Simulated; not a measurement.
# Hg2Cl8PtRb2, a composed functional: a self-consistent calculation at fixed positions

Program: an electronic-structure code (development build), plane waves with its own PAW datasets. The cell is a known structure type with other elements put in, at an estimated volume, with no exact symmetry. It was generated, and needn't be a real material.

## Input

Lengths are in Å, energies in eV and positions fractional. Keys for the starting density, mixing and convergence are left out.

```yaml
crystal:
  lattice:
    - [5.7810058, 3.44578538, 0.01904813]
    - [5.80285415, -3.48246636, 0.01702182]
    - [3.36768087, -0.01350233, -9.44077182]
  atoms:
    - { symbol: Hg, position: [0.158522, 0.147267, 0.599946] }
    - { symbol: Hg, position: [0.877786, 0.889452, 0.380222] }
    - { symbol: Cl, position: [0.860664, 0.961873, 0.674677] }
    - { symbol: Cl, position: [0.02335, 0.130109, 0.299353] }
    - { symbol: Cl, position: [0.912337, 0.38666, 0.860726] }
    - { symbol: Cl, position: [0.682507, 0.094676, 0.157307] }
    - { symbol: Cl, position: [0.025913, 0.625816, 0.111055] }
    - { symbol: Cl, position: [0.350395, 0.922859, 0.835809] }
    - { symbol: Pt, position: [0.977102, 0.959116, 0.019797] }
    - { symbol: Rb, position: [0.327018, 0.370648, 0.862337] }
    - { symbol: Rb, position: [0.587549, 0.649263, 0.180738] }
    - { symbol: Cl, position: [0.360296, 0.342499, 0.495692] }
    - { symbol: Cl, position: [0.648288, 0.626487, 0.482232] }
kpoints:
  mp_grid: { grid: [3, 3, 2], shift: [0.5, 0.5, 0.5] }
magnetization:
  spin_polarized: false
scf:
  occupations: { method: fermi_dirac }
  lower_state_search: "off"
hamiltonian:
  pseudopotentials: { kind: paw }
  xc: { exchange: r2scan, correlation: pbe }
basis:
  ecutwfc: 500
```

## Result

- Free energy: -55422.8078 eV per cell, -4263.2929 eV per atom (its zero depends on the PAW datasets)
- Energy extrapolated to zero smearing: -55422.8078 eV per cell
- Valence electrons: 132
- k-points at the start of the run: 9
- Spin: not polarised

Electrons near each atom are the smooth valence density's integral over a sphere (radii in Å: Hg 1.40, Cl 1.28, Pt 1.40, Rb 1.40). The spheres may overlap, only waves up to 11 Å⁻¹ are summed, and the values aren't ionic charges.

| Atom | Electrons |
|---|---|
| Hg 1 | 18.52 |
| Hg 2 | 18.61 |
| Cl 3 | 6.15 |
| Cl 4 | 6.42 |
| Cl 5 | 6.22 |
| Cl 6 | 6.64 |
| Cl 7 | 6.56 |
| Cl 8 | 6.23 |
| Pt 9 | 17.38 |
| Rb 10 | 7.51 |
| Rb 11 | 7.50 |
| Cl 12 | 6.35 |
| Cl 13 | 6.16 |

Long-wave Fourier components of the smooth valence density, as its integral over the cell times exp(-iG·r), in electrons:

| h k l | d, Å | Re | Im |
|---|---|---|---|
| 0 0 1 | 9.451 | -5.43 | -5.24 |
| 0 1 0 | 5.866 | 33.5 | -2.04 |
| 1 0 0 | 5.835 | 35.3 | 3.94 |
| 1 1 1 | 5.606 | 30.8 | -2.79 |
| 1 1 0 | 5.461 | 6.63 | 5.78 |
| 0 1 1 | 5.440 | 15.0 | 4.40 |
| 1 0 1 | 5.413 | 27.6 | -1.96 |
| 0 0 2 | 4.726 | 13.4 | -1.19 |
| 0 1 -1 | 4.626 | -23.8 | 10.3 |
| 1 0 -1 | 4.613 | -21.8 | 6.53 |
| 1 1 2 | 4.364 | -8.53 | 8.09 |
| 1 1 -1 | 4.166 | -4.58 | 15.4 |
| 0 1 2 | 4.052 | -4.33 | -3.99 |
| 1 0 2 | 4.040 | 2.34 | -5.53 |

This state isn't known to be the ground state.
